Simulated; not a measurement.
# Ru4N, PBEsol with spin-orbit coupling: a self-consistent calculation at fixed positions

Program: an electronic-structure code (development build), plane waves with its own PAW datasets. The cell is a crystal's, with a point defect. It was generated, and needn't be a real material.

## Input

Lengths are in Å, energies in eV and positions fractional. Keys for the starting density, mixing and convergence are left out.

```yaml
crystal:
  lattice:
    - [3.102604, 0.010811, -0.004369]
    - [0.017448, 4.95061, -0.033863]
    - [-0.006652, -0.031942, 4.725453]
  atoms:
    - { symbol: Ru, position: [0.969673, 0.353468, 0.278581], spin: 2, spin_axis: [-0.00141, -0.00676, 0.99998] }
    - { symbol: Ru, position: [0.499322, 0.180969, 0.814388], spin: 2, spin_axis: [-0.00141, -0.00676, 0.99998] }
    - { symbol: Ru, position: [0.963072, 0.705257, 0.726915], spin: 2, spin_axis: [-0.00141, -0.00676, 0.99998] }
    - { symbol: Ru, position: [0.542408, 0.858393, 0.259974], spin: 2, spin_axis: [-0.00141, -0.00676, 0.99998] }
    - { symbol: "N", position: [0.50802, 0.572608, 0.499708] }
kpoints:
  mp_grid: { grid: [6, 4, 4], shift: [0.5, 0.5, 0.0] }
magnetization:
  noncollinear: true
  spin_orbit: true
scf:
  occupations: { method: fermi_dirac }
hamiltonian:
  pseudopotentials: { kind: paw_fr }
  xc: pbesol
basis:
  ecutwfc: 420
```

## Result

- Free energy: -23646.9038 eV per cell, -4729.3808 eV per atom (its zero depends on the PAW datasets)
- Energy extrapolated to zero smearing: -23646.7825 eV per cell
- Valence electrons: 69
- k-points at the start of the run: 96
- Spin: spinor wavefunctions, with every site's spin moment under 0.01 μB

Electrons near each atom are the smooth valence density's integral over a sphere (radii in Å: Ru 1.40, N 1.02). The spheres may overlap, only waves up to 11 Å⁻¹ are summed, and the values aren't ionic charges.

| Atom | Electrons |
|---|---|
| Ru 1 | 15.05 |
| Ru 2 | 14.85 |
| Ru 3 | 15.35 |
| Ru 4 | 15.35 |
| N 5 | 5.20 |

Long-wave Fourier components of the smooth valence density, as its integral over the cell times exp(-iG·r), in electrons:

| h k l | d, Å | Re | Im |
|---|---|---|---|
| 0 1 0 | 4.950 | -1.53 | 2.28 |
| 0 0 1 | 4.725 | -4.01 | -0.96 |
| 0 1 -1 | 3.441 | 7.42 | -6.80 |
| 0 1 1 | 3.395 | 4.75 | -5.01 |
| 1 0 0 | 3.103 | -3.36 | 6.95 |
| 1 1 0 | 2.637 | -15.7 | 1.05 |
| 1 -1 0 | 2.621 | -10.8 | -1.59 |
| 1 0 -1 | 2.597 | -4.39 | -1.21 |
| 1 0 1 | 2.590 | -0.69 | -0.50 |
| 0 2 0 | 2.475 | -13.6 | 2.86 |
| 0 0 2 | 2.363 | -23.6 | 6.71 |
| 1 1 -1 | 2.312 | 20.6 | 1.68 |
| 1 -1 1 | 2.296 | 21.7 | 1.22 |
| 1 1 1 | 2.293 | -24.2 | 6.76 |

This state isn't known to be the ground state.
